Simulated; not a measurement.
# ScNi, PBE: a self-consistent calculation at fixed positions

Program: an electronic-structure code (development build), plane waves with its own PAW datasets. The cell is a known structure type with other elements put in, then strained and with its atoms displaced. It was generated, and needn't be a real material.

## Input

Lengths are in Å, energies in eV and positions fractional. Keys for the starting density, mixing and convergence are left out.

```yaml
crystal:
  lattice:
    - [3.324243, -0.020662, -0.074346]
    - [-0.020662, 3.29008, 0.037404]
    - [-0.067622, 0.034021, 3.021798]
  atoms:
    - { symbol: Sc, position: [0.42033, 0.570151, 0.473537] }
    - { symbol: Ni, position: [0.952789, 0.968699, 0.00288] }
kpoints:
  mp_grid: { grid: [5, 6, 6], shift: [0.0, 0.0, 0.5] }
magnetization:
  spin_polarized: false
scf:
  occupations: { method: fermi_dirac }
  lower_state_search: "off"
hamiltonian:
  pseudopotentials: { kind: paw }
  xc: pbe
basis:
  ecutwfc: 420
```

## Result

- Free energy: -7976.2829 eV per cell, -3988.1415 eV per atom (its zero depends on the PAW datasets)
- Energy extrapolated to zero smearing: -7976.2547 eV per cell
- Valence electrons: 29
- k-points at the start of the run: 90
- Spin: not polarised

Electrons near each atom are the smooth valence density's integral over a sphere (radii in Å: Sc 1.40, Ni 1.38). The spheres may overlap, only waves up to 11 Å⁻¹ are summed, and the values aren't ionic charges.

| Atom | Electrons |
|---|---|
| Sc 1 | 9.70 |
| Ni 2 | 17.60 |

Long-wave Fourier components of the smooth valence density, as the integral over the cell of the density times exp(-iG·r), in electrons:

| h k l | d, Å | Re | Im |
|---|---|---|---|
| 1 0 0 | 3.322 | 7.65 | 0.86 |
| 0 1 0 | 3.289 | 7.79 | 5.74 |
| 0 0 1 | 3.019 | 7.44 | -1.31 |
| 1 -1 0 | 2.351 | 14.6 | 5.16 |
| 1 1 0 | 2.324 | 15.2 | 5.83 |
| 1 0 -1 | 2.285 | 15.5 | 5.16 |
| 0 1 1 | 2.249 | 15.8 | 0.76 |
| 0 1 -1 | 2.200 | 14.8 | -0.20 |
| 1 0 1 | 2.186 | 14.4 | 5.89 |
| 1 -1 -1 | 1.899 | 7.14 | -1.50 |
| 1 1 -1 | 1.855 | 4.83 | 5.16 |
| 1 1 1 | 1.828 | 5.05 | 3.58 |
| 1 -1 1 | 1.814 | 7.90 | -2.39 |
| 2 0 0 | 1.661 | 8.88 | 7.41 |

This state isn't known to be the ground state. Spin polarisation was switched off, and a magnetic state may lie much lower.
